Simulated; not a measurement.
# OC2H3F, a composed functional: a self-consistent calculation at fixed positions

Program: an electronic-structure code (development build), plane waves with its own PAW datasets. The system is an isolated atom, molecule or cluster in a periodic box.

## Input

Lengths are in Å, energies in eV and positions fractional. Keys for the starting density, mixing and convergence are left out.

```yaml
crystal:
  lattice:
    - [10.032166, 0.0, 0.0]
    - [0.0, 11.712794, 0.0]
    - [0.0, 0.0, 11.386382]
  atoms:
    - { symbol: O, position: [0.486737378, 0.392870833, 0.400425589] }
    - { symbol: C, position: [0.495718986, 0.513615095, 0.424773036] }
    - { symbol: C, position: [0.46859476, 0.550953949, 0.551816946] }
    - { symbol: H, position: [0.574664938, 0.364305207, 0.434527082] }
    - { symbol: H, position: [0.538124406, 0.578613069, 0.374748706] }
    - { symbol: F, position: [0.425335062, 0.479246309, 0.625251294] }
    - { symbol: H, position: [0.471698716, 0.635694793, 0.562273439] }
kpoints:
  mp_grid: { grid: [1, 1, 1], shift: [0.0, 0.0, 0.0] }
magnetization:
  spin_polarized: false
scf:
  occupations: { method: fermi_dirac, width: 0.0138 }
  lower_state_search: "off"
hamiltonian:
  pseudopotentials: { kind: paw }
  xc: { exchange: { rpbe: 0.79, slater: 0.21 }, correlation: lda }
basis:
  ecutwfc: 420
```

## Result

- Free energy: -1941.5115 eV per cell, -277.3588 eV per atom (its zero depends on the PAW datasets)
- Energy extrapolated to zero smearing: -1941.5115 eV per cell
- Valence electrons: 24
- k-points at the start of the run: 1
- Spin: not polarised

Electrons near each atom are the smooth valence density's integral over a sphere (radii in Å: O 0.95, C 1.06, H 0.66, F 0.96). The spheres may overlap, only waves up to 11 Å⁻¹ are summed, and the values aren't ionic charges.

| Atom | Electrons |
|---|---|
| O 1 | 5.86 |
| C 2 | 4.40 |
| C 3 | 5.06 |
| H 4 | 0.93 |
| H 5 | 0.93 |
| F 6 | 6.92 |
| H 7 | 1.00 |

Long-wave Fourier components of the smooth valence density, as its integral over the cell times exp(-iG·r), in electrons:

| h k l | d, Å | Re | Im |
|---|---|---|---|
| 0 1 0 | 11.713 | -21.0 | -2.65 |
| 0 0 1 | 11.386 | -19.1 | 0.15 |
| 1 0 0 | 10.032 | -22.1 | -4.11 |
| 0 1 1 | 8.164 | 14.7 | 0.90 |
| 0 1 -1 | 8.164 | 18.6 | 2.77 |
| 1 1 0 | 7.619 | 19.1 | 6.39 |
| 1 -1 0 | 7.619 | 19.6 | 1.39 |
| 1 0 1 | 7.527 | 20.0 | 3.32 |
| 1 0 -1 | 7.527 | 15.2 | 2.75 |
| 1 1 1 | 6.332 | -15.6 | -4.16 |
| 1 1 -1 | 6.332 | -14.9 | -5.03 |
| 1 -1 1 | 6.332 | -19.6 | -0.63 |
| 1 -1 -1 | 6.332 | -11.2 | -1.63 |
| 0 2 0 | 5.856 | 13.9 | 3.74 |

This state isn't known to be the ground state.
